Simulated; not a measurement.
# Fe2O8Ag4, PBEsol +U: a self-consistent calculation at fixed positions

Program: an electronic-structure code (development build), plane waves with its own PAW datasets. The cell is a known structure type with other elements put in, at an estimated volume. It was generated, and needn't be a real material.

## Input

Lengths are in Å, energies in eV and positions fractional. Keys for the starting density, mixing and convergence are left out.

```yaml
crystal:
  lattice:
    - [0.0, 4.6055936, 4.6055936]
    - [4.6055936, 0.0, 4.6055936]
    - [4.6055936, 4.6055936, 0.0]
  atoms:
    - { symbol: Fe, position: [0.0, 0.0, 0.0], spin: 4.0 }
    - { symbol: Fe, position: [0.25, 0.25, 0.25], spin: 4.0 }
    - { symbol: O, position: [0.375, 0.375, 0.375], spin: 0.0 }
    - { symbol: O, position: [0.375, 0.875, 0.875], spin: 0.0 }
    - { symbol: O, position: [0.375, 0.375, 0.875], spin: 0.0 }
    - { symbol: O, position: [0.875, 0.375, 0.875], spin: 0.0 }
    - { symbol: O, position: [0.875, 0.375, 0.375], spin: 0.0 }
    - { symbol: O, position: [0.875, 0.875, 0.875], spin: 0.0 }
    - { symbol: O, position: [0.375, 0.875, 0.375], spin: 0.0 }
    - { symbol: O, position: [0.875, 0.875, 0.375], spin: 0.0 }
    - { symbol: Ag, position: [0.125, 0.625, 0.625], spin: 0.0 }
    - { symbol: Ag, position: [0.625, 0.625, 0.125], spin: 0.0 }
    - { symbol: Ag, position: [0.625, 0.125, 0.625], spin: 0.0 }
    - { symbol: Ag, position: [0.625, 0.625, 0.625], spin: 0.0 }
kpoints:
  mp_grid: { grid: [4, 4, 4], shift: [0.0, 0.0, 0.0] }
magnetization:
  spin_polarized: true
scf:
  occupations: { method: gaussian, width: 0.0104 }
  lower_state_search: "off"
hamiltonian:
  pseudopotentials: { kind: paw }
  xc: pbesol
  hubbard:
    projectors: all-electron-ortho-atomic
    sites: [{ species: Fe, l: d, u_eff: 6.59 }]
basis:
  ecutwfc: 420
```

## Result

- Free energy: -43450.7524 eV per cell, -3103.6252 eV per atom (its zero depends on the PAW datasets)
- Energy extrapolated to zero smearing: -43450.7522 eV per cell
- Valence electrons: 156
- k-points at the start of the run: 8
- Spin: collinear
- Total spin moment of the cell: about 4.0 μB

Electrons near each atom are the smooth valence density's integral over a sphere (radii in Å: Fe 1.40, O 0.95, Ag 1.40). The spheres may overlap, only waves up to 11 Å⁻¹ are summed, and the values aren't ionic charges. The spin moments are the program's own, from other spheres that don't overlap.

| Atom | Electrons | Spin moment, μB |
|---|---|---|
| Fe 1 | 15.32 | 3.83 |
| Fe 2 | 15.32 | 3.83 |
| O 3 | 5.49 | -0.31 |
| O 4 | 5.49 | -0.31 |
| O 5 | 5.49 | -0.31 |
| O 6 | 5.49 | -0.31 |
| O 7 | 5.49 | -0.31 |
| O 8 | 5.49 | -0.31 |
| O 9 | 5.49 | -0.31 |
| O 10 | 5.49 | -0.31 |
| Ag 11 | 17.91 | -0.48 |
| Ag 12 | 17.91 | -0.48 |
| Ag 13 | 17.91 | -0.48 |
| Ag 14 | 17.91 | -0.48 |

Long-wave Fourier components of the smooth valence density, as its integral over the cell times exp(-iG·r), in electrons:

| h k l | d, Å | Re | Im |
|---|---|---|---|
| 0 0 1 | 5.318 | -9.31 | 9.31 |
| 0 1 0 | 5.318 | -9.31 | 9.31 |
| 1 0 0 | 5.318 | -9.31 | 9.31 |
| 1 1 1 | 5.318 | -9.31 | -9.31 |
| 1 2 1 | 3.257 | 23.0 | 0.00 |
| 2 1 1 | 3.257 | 23.0 | 0.00 |
| 0 1 -1 | 3.257 | 23.0 | 0.00 |
| 1 0 -1 | 3.257 | 23.0 | 0.00 |
| 1 1 2 | 3.257 | 23.0 | 0.00 |
| 1 -1 0 | 3.257 | 23.0 | 0.00 |
| 1 2 2 | 2.777 | 27.4 | -27.4 |
| 2 1 2 | 2.777 | 27.4 | -27.4 |
| 0 1 2 | 2.777 | 27.4 | 27.4 |
| 0 2 1 | 2.777 | 27.4 | 27.4 |

This state isn't known to be the ground state.
